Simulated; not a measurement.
# H2BaGa2, PBE: a self-consistent calculation at fixed positions

Program: an electronic-structure code (development build), plane waves with its own PAW datasets. The cell is strained, with displaced atoms. It was generated, and needn't be a real material.

## Input

Lengths are in Å, energies in eV and positions fractional. Keys for the starting density, mixing and convergence are left out.

```yaml
crystal:
  lattice:
    - [2.257972, 3.938472, -0.115979]
    - [-2.290226, 3.957094, -0.139763]
    - [0.02573, -0.159733, 5.043904]
  atoms:
    - { symbol: H, position: [0.311744, 0.331022, 0.113048] }
    - { symbol: H, position: [0.648117, 0.665965, 0.872967] }
    - { symbol: Ba, position: [0.997188, 0.009889, 0.970275] }
    - { symbol: Ga, position: [0.35052, 0.343236, 0.466285] }
    - { symbol: Ga, position: [0.631957, 0.674991, 0.539875] }
kpoints:
  mp_grid: { grid: [5, 5, 4], shift: [0.5, 0.0, 0.5] }
magnetization:
  spin_polarized: false
scf:
  occupations: { method: fermi_dirac }
  lower_state_search: "off"
hamiltonian:
  pseudopotentials: { kind: paw }
  xc: pbe
basis:
  ecutwfc: 420
```

## Result

- Free energy: -13549.3351 eV per cell, -2709.8670 eV per atom (its zero depends on the PAW datasets)
- Energy extrapolated to zero smearing: -13549.3283 eV per cell
- Valence electrons: 38
- k-points at the start of the run: 50
- Spin: not polarised

Electrons near each atom are the smooth valence density's integral over a sphere (radii in Å: H 0.66, Ba 1.40, Ga 1.40). The spheres may overlap, only waves up to 11 Å⁻¹ are summed, and the values aren't ionic charges.

| Atom | Electrons |
|---|---|
| H 1 | 0.65 |
| H 2 | 0.68 |
| Ba 3 | 7.37 |
| Ga 4 | 12.04 |
| Ga 5 | 12.12 |

Long-wave Fourier components of the smooth valence density, as its integral over the cell times exp(-iG·r), in electrons:

| h k l | d, Å | Re | Im |
|---|---|---|---|
| 0 0 1 | 5.036 | -14.2 | 1.70 |
| 0 1 0 | 3.953 | -6.15 | 0.27 |
| 1 1 0 | 3.942 | -2.98 | -0.33 |
| 1 0 0 | 3.926 | -8.79 | -0.74 |
| 1 1 -1 | 3.205 | 4.63 | -0.96 |
| 0 1 -1 | 3.173 | 16.9 | -1.44 |
| 1 0 -1 | 3.132 | 18.7 | 0.50 |
| 1 0 1 | 3.062 | 10.2 | 0.76 |
| 0 1 1 | 3.050 | 7.46 | -0.06 |
| 1 1 1 | 3.012 | 13.7 | 0.32 |
| 0 0 2 | 2.518 | 16.9 | 0.26 |
| 1 2 0 | 2.283 | 17.7 | -0.91 |
| 1 -1 0 | 2.274 | 17.7 | 1.95 |
| 2 1 0 | 2.268 | 17.0 | 1.00 |

This state isn't known to be the ground state.
